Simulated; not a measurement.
# Zr2FeCdCl12, r2SCAN: a self-consistent calculation at fixed positions

Program: an electronic-structure code (development build), plane waves with its own PAW datasets. The cell is a crystal's, with a point defect. It was generated, and needn't be a real material.

## Input

Lengths are in Å, energies in eV and positions fractional. Keys for the starting density, mixing and convergence are left out.

```yaml
crystal:
  lattice:
    - [3.109717, 5.567636, 0.181286]
    - [-3.279067, 5.665411, 0.092791]
    - [0.166004, 0.296836, 11.507273]
  atoms:
    - { symbol: Zr, position: [0.662241, 0.682481, 0.749184] }
    - { symbol: Zr, position: [0.343463, 0.334194, 0.248215] }
    - { symbol: Fe, position: [0.985718, 0.994964, 0.75023] }
    - { symbol: Cd, position: [0.014803, 0.987329, 0.249539] }
    - { symbol: Cl, position: [0.319473, 0.970171, 0.612732] }
    - { symbol: Cl, position: [0.686749, 0.32856, 0.632041] }
    - { symbol: Cl, position: [0.009124, 0.671597, 0.628664] }
    - { symbol: Cl, position: [0.678164, 0.974831, 0.865123] }
    - { symbol: Cl, position: [0.972418, 0.322699, 0.871387] }
    - { symbol: Cl, position: [0.343347, 0.680135, 0.874232] }
    - { symbol: Cl, position: [0.653836, 0.021466, 0.379882] }
    - { symbol: Cl, position: [0.314849, 0.676758, 0.37174] }
    - { symbol: Cl, position: [0.002988, 0.307456, 0.363475] }
    - { symbol: Cl, position: [0.299574, 0.045034, 0.133113] }
    - { symbol: Cl, position: [0.032413, 0.67084, 0.128972] }
    - { symbol: Cl, position: [0.691087, 0.295911, 0.126645] }
kpoints:
  mp_grid: { grid: [4, 3, 2], shift: [0.5, 0.0, 0.0] }
magnetization:
  spin_polarized: false
scf:
  occupations: { method: fermi_dirac }
  lower_state_search: "off"
hamiltonian:
  pseudopotentials: { kind: paw }
  xc: r2scan
basis:
  ecutwfc: 500
```

## Result

- Free energy: -34171.6997 eV per cell, -2135.7312 eV per atom (its zero depends on the PAW datasets)
- Energy extrapolated to zero smearing: -34171.6990 eV per cell
- Valence electrons: 144
- k-points at the start of the run: 12
- Spin: not polarised

Electrons near each atom are the smooth valence density's integral over a sphere (radii in Å: Zr 1.40, Fe 1.40, Cd 1.40, Cl 1.28). The spheres may overlap, only waves up to 11 Å⁻¹ are summed, and the values aren't ionic charges.

| Atom | Electrons |
|---|---|
| Zr 1 | 9.79 |
| Zr 2 | 9.78 |
| Fe 3 | 15.18 |
| Cd 4 | 18.90 |
| Cl 5 | 6.19 |
| Cl 6 | 6.20 |
| Cl 7 | 6.22 |
| Cl 8 | 6.28 |
| Cl 9 | 6.20 |
| Cl 10 | 6.24 |
| Cl 11 | 6.24 |
| Cl 12 | 6.26 |
| Cl 13 | 6.28 |
| Cl 14 | 6.33 |
| Cl 15 | 6.28 |
| Cl 16 | 6.29 |

Long-wave Fourier components of the smooth valence density, as its integral over the cell times exp(-iG·r), in electrons:

| h k l | d, Å | Re | Im |
|---|---|---|---|
| 0 0 1 | 11.493 | -0.48 | -4.12 |
| 0 0 2 | 5.747 | -53.0 | -0.35 |
| 0 1 0 | 5.625 | 26.2 | 1.15 |
| 1 1 0 | 5.609 | 26.8 | 0.80 |
| 1 0 0 | 5.475 | 24.5 | -0.97 |
| 1 1 1 | 5.145 | 14.6 | -3.27 |
| 0 1 -1 | 5.053 | 17.2 | 2.14 |
| 0 1 1 | 5.052 | -18.5 | -4.50 |
| 1 0 1 | 5.042 | -19.6 | -2.93 |
| 1 1 -1 | 4.943 | -14.9 | 3.79 |
| 1 0 -1 | 4.850 | 20.9 | 4.29 |
| 1 1 2 | 4.120 | -19.3 | -2.67 |
| 1 0 2 | 4.067 | -23.4 | -2.78 |
| 0 1 -2 | 4.021 | -19.9 | -1.65 |

This state isn't known to be the ground state.
